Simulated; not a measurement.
# F3LaNb, r2SCAN with spin-orbit coupling: a self-consistent calculation at fixed positions

Program: an electronic-structure code (development build), plane waves with its own PAW datasets. The cell is a known structure type with other elements put in, at an estimated volume. It was generated, and needn't be a real material.

## Input

Lengths are in Å, energies in eV and positions fractional. Keys for the starting density, mixing and convergence are left out.

```yaml
crystal:
  lattice:
    - [4.219066, 0.0, 0.0]
    - [0.0, 4.219066, 0.0]
    - [0.0, 0.0, 4.219066]
  atoms:
    - { symbol: F, position: [0.5, 0.5, 0.0] }
    - { symbol: F, position: [0.0, 0.5, 0.5] }
    - { symbol: F, position: [0.5, 0.0, 0.5] }
    - { symbol: La, position: [0.0, 0.0, 0.0] }
    - { symbol: Nb, position: [0.5, 0.5, 0.5], spin: 1, spin_axis: [0.0, 0.0, 1.0] }
kpoints:
  mp_grid: { grid: [4, 4, 4], shift: [0.0, 0.0, 0.0] }
magnetization:
  noncollinear: true
  spin_orbit: true
scf:
  occupations: { method: fermi_dirac }
hamiltonian:
  pseudopotentials: { kind: paw_fr }
  xc: r2scan
basis:
  ecutwfc: 500
```

## Result

- Free energy: -13239.2456 eV per cell, -2647.8491 eV per atom (its zero depends on the PAW datasets)
- Energy extrapolated to zero smearing: -13239.1957 eV per cell
- Valence electrons: 45
- k-points at the start of the run: 18
- Spin: spinor wavefunctions
- Total spin moment of the cell: about (0.0, 0.0, 4.5) μB

Electrons near each atom are the smooth valence density's integral over a sphere (radii in Å: F 0.96, La 1.40, Nb 1.40). The spheres may overlap, only waves up to 11 Å⁻¹ are summed, and the values aren't ionic charges. The spin moments are the program's own, under a smooth weight round each atom that overlaps its neighbours', so an atom can show some of a neighbour's spin and they needn't add up to the total.

| Atom | Electrons | Spin moment (x, y, z), μB |
|---|---|---|
| F 1 | 6.80 | 0.00, 0.00, 0.39 |
| F 2 | 6.80 | 0.00, 0.00, 0.39 |
| F 3 | 6.80 | 0.00, 0.00, 0.39 |
| La 4 | 8.26 | 0.00, 0.00, 0.52 |
| Nb 5 | 11.68 | 0.00, 0.00, 1.63 |

Long-wave Fourier components of the smooth valence density, as its integral over the cell times exp(-iG·r), in electrons:

| h k l | d, Å | Re | Im |
|---|---|---|---|
| 0 0 1 | 4.219 | -8.95 | 0.00 |
| 0 1 0 | 4.219 | -8.95 | 0.00 |
| 1 0 0 | 4.219 | -8.95 | 0.00 |
| 0 1 1 | 2.983 | 5.35 | 0.00 |
| 0 1 -1 | 2.983 | 5.35 | 0.00 |
| 1 0 1 | 2.983 | 5.35 | 0.00 |
| 1 0 -1 | 2.983 | 5.35 | 0.00 |
| 1 1 0 | 2.983 | 5.35 | 0.00 |
| 1 -1 0 | 2.983 | 5.35 | 0.00 |
| 1 1 1 | 2.436 | 11.6 | 0.00 |
| 1 1 -1 | 2.436 | 11.6 | 0.00 |
| 1 -1 1 | 2.436 | 11.6 | 0.00 |
| 1 -1 -1 | 2.436 | 11.6 | 0.00 |
| 0 0 2 | 2.110 | 18.7 | 0.00 |

This state isn't known to be the ground state.
